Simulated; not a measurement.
# Pd2F4, r2SCAN +U: a self-consistent calculation at fixed positions

Program: an electronic-structure code (development build), plane waves with its own PAW datasets. The cell is a known structure type with other elements put in, at an estimated volume. It was generated, and needn't be a real material.

## Input

Lengths are in Å, energies in eV and positions fractional. Keys for the starting density, mixing and convergence are left out.

```yaml
crystal:
  lattice:
    - [5.15125515, 0.0, 0.0]
    - [0.0, 5.15125515, 0.0]
    - [0.0, 0.0, 3.38618621]
  atoms:
    - { symbol: Pd, position: [0.0, 0.0, 0.0], spin: 2.0 }
    - { symbol: Pd, position: [0.5, 0.5, 0.5], spin: -2.0 }
    - { symbol: F, position: [0.304, 0.304, 0.0] }
    - { symbol: F, position: [0.696, 0.696, 0.0] }
    - { symbol: F, position: [0.804, 0.196, 0.5] }
    - { symbol: F, position: [0.196, 0.804, 0.5] }
kpoints:
  mp_grid: { grid: [4, 4, 5], shift: [0.5, 0.5, 0.5] }
magnetization:
  spin_polarized: true
scf:
  occupations: { method: fermi_dirac }
hamiltonian:
  pseudopotentials: { kind: paw }
  xc: r2scan
  hubbard:
    projectors: all-electron-ortho-atomic
    sites: [{ species: Pd, l: d, u_eff: 1.35 }]
basis:
  ecutwfc: 500
```

## Result

- Free energy: -17206.6487 eV per cell, -2867.7748 eV per atom (its zero depends on the PAW datasets)
- Energy extrapolated to zero smearing: -17206.6487 eV per cell
- Valence electrons: 64
- k-points at the start of the run: 18
- Spin: collinear
- Total spin moment of the cell: about 0.0 μB

Electrons near each atom are the smooth valence density's integral over a sphere (radii in Å: Pd 1.40, F 0.96). The spheres may overlap, only waves up to 11 Å⁻¹ are summed, and the values aren't ionic charges. The spin moments are the program's own, from other spheres that don't overlap.

| Atom | Electrons | Spin moment, μB |
|---|---|---|
| Pd 1 | 16.76 | 1.43 |
| Pd 2 | 16.76 | -1.43 |
| F 3 | 6.70 | -0.07 |
| F 4 | 6.70 | -0.07 |
| F 5 | 6.70 | 0.07 |
| F 6 | 6.70 | 0.07 |

Long-wave Fourier components of the smooth valence density, as its integral over the cell times exp(-iG·r), in electrons:

| h k l | d, Å | Re | Im |
|---|---|---|---|
| 1 1 0 | 3.643 | 28.5 | 0.00 |
| 1 -1 0 | 3.643 | 28.5 | 0.00 |
| 0 1 1 | 2.830 | 14.9 | 0.00 |
| 0 1 -1 | 2.830 | 14.9 | 0.00 |
| 1 0 1 | 2.830 | 14.9 | 0.00 |
| 1 0 -1 | 2.830 | 14.9 | 0.00 |
| 0 2 0 | 2.576 | 4.73 | 0.00 |
| 2 0 0 | 2.576 | 4.73 | 0.00 |
| 1 1 1 | 2.480 | -17.2 | 0.00 |
| 1 1 -1 | 2.480 | -17.2 | 0.00 |
| 1 -1 1 | 2.480 | 17.2 | 0.00 |
| 1 -1 -1 | 2.480 | 17.2 | 0.00 |
| 1 2 0 | 2.304 | 10.8 | 0.00 |
| 1 -2 0 | 2.304 | -10.8 | 0.00 |

This state isn't known to be the ground state.
